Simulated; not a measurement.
# C5NF7, r2SCAN: a self-consistent calculation at fixed positions

Program: an electronic-structure code (development build), plane waves with its own PAW datasets. The system is an isolated atom, molecule or cluster in a periodic box.

## Input

Lengths are in Å, energies in eV and positions fractional. Keys for the starting density, mixing and convergence are left out.

```yaml
crystal:
  lattice:
    - [13.805241, 0.0, 0.0]
    - [0.0, 15.608972, 0.0]
    - [0.0, 0.0, 15.722509]
  atoms:
    - { symbol: C, position: [0.475680673, 0.460993683, 0.402240666] }
    - { symbol: C, position: [0.52558171, 0.465593602, 0.47772107] }
    - { symbol: C, position: [0.477366555, 0.460006767, 0.558394719] }
    - { symbol: C, position: [0.427704014, 0.390804634, 0.572958459] }
    - { symbol: "N", position: [0.498193664, 0.521924934, 0.625405869] }
    - { symbol: C, position: [0.476555325, 0.605772315, 0.603338282] }
    - { symbol: F, position: [0.377376312, 0.448726155, 0.414942941] }
    - { symbol: F, position: [0.515578866, 0.464892575, 0.33135748] }
    - { symbol: F, position: [0.622623688, 0.47641625, 0.465911352] }
    - { symbol: F, position: [0.387247232, 0.389801541, 0.652026183] }
    - { symbol: F, position: [0.409680631, 0.33376772, 0.518872911] }
    - { symbol: F, position: [0.454735283, 0.624013509, 0.529595918] }
    - { symbol: F, position: [0.501197525, 0.66623228, 0.66864252] }
kpoints:
  mp_grid: { grid: [1, 1, 1], shift: [0.0, 0.0, 0.0] }
magnetization:
  spin_polarized: false
scf:
  occupations: { method: cold, width: 0.0415 }
  lower_state_search: "off"
hamiltonian:
  pseudopotentials: { kind: paw }
  xc: r2scan
basis:
  ecutwfc: 500
```

## Result

- Free energy: -7301.1304 eV per cell, -561.6254 eV per atom (its zero depends on the PAW datasets)
- Energy extrapolated to zero smearing: -7301.1304 eV per cell
- Valence electrons: 74
- k-points at the start of the run: 1
- Spin: not polarised

Electrons near each atom are the smooth valence density's integral over a sphere (radii in Å: C 1.06, N 1.02, F 0.96). The spheres may overlap, only waves up to 11 Å⁻¹ are summed, and the values aren't ionic charges.

| Atom | Electrons |
|---|---|
| C 1 | 5.55 |
| C 2 | 5.00 |
| C 3 | 4.98 |
| C 4 | 5.69 |
| N 5 | 5.23 |
| C 6 | 5.40 |
| F 7 | 6.82 |
| F 8 | 6.96 |
| F 9 | 6.84 |
| F 10 | 6.83 |
| F 11 | 6.95 |
| F 12 | 6.97 |
| F 13 | 6.74 |

Long-wave Fourier components of the smooth valence density, as its integral over the cell times exp(-iG·r), in electrons:

| h k l | d, Å | Re | Im |
|---|---|---|---|
| 0 0 1 | 15.723 | -57.9 | 9.04 |
| 0 1 0 | 15.609 | -59.8 | -6.48 |
| 1 0 0 | 13.805 | -65.0 | -12.2 |
| 0 1 1 | 11.077 | 41.4 | 3.37 |
| 0 1 -1 | 11.077 | 52.5 | 10.0 |
| 1 0 1 | 10.374 | 55.0 | 0.85 |
| 1 0 -1 | 10.374 | 45.8 | 18.0 |
| 1 1 0 | 10.341 | 46.1 | 11.3 |
| 1 -1 0 | 10.341 | 58.6 | 4.55 |
| 1 1 1 | 8.640 | -33.2 | -8.92 |
| 1 1 -1 | 8.640 | -38.8 | -11.2 |
| 1 -1 1 | 8.640 | -54.9 | 3.96 |
| 1 -1 -1 | 8.640 | -36.2 | -7.18 |
| 0 0 2 | 7.861 | 23.2 | -10.7 |

This state isn't known to be the ground state.
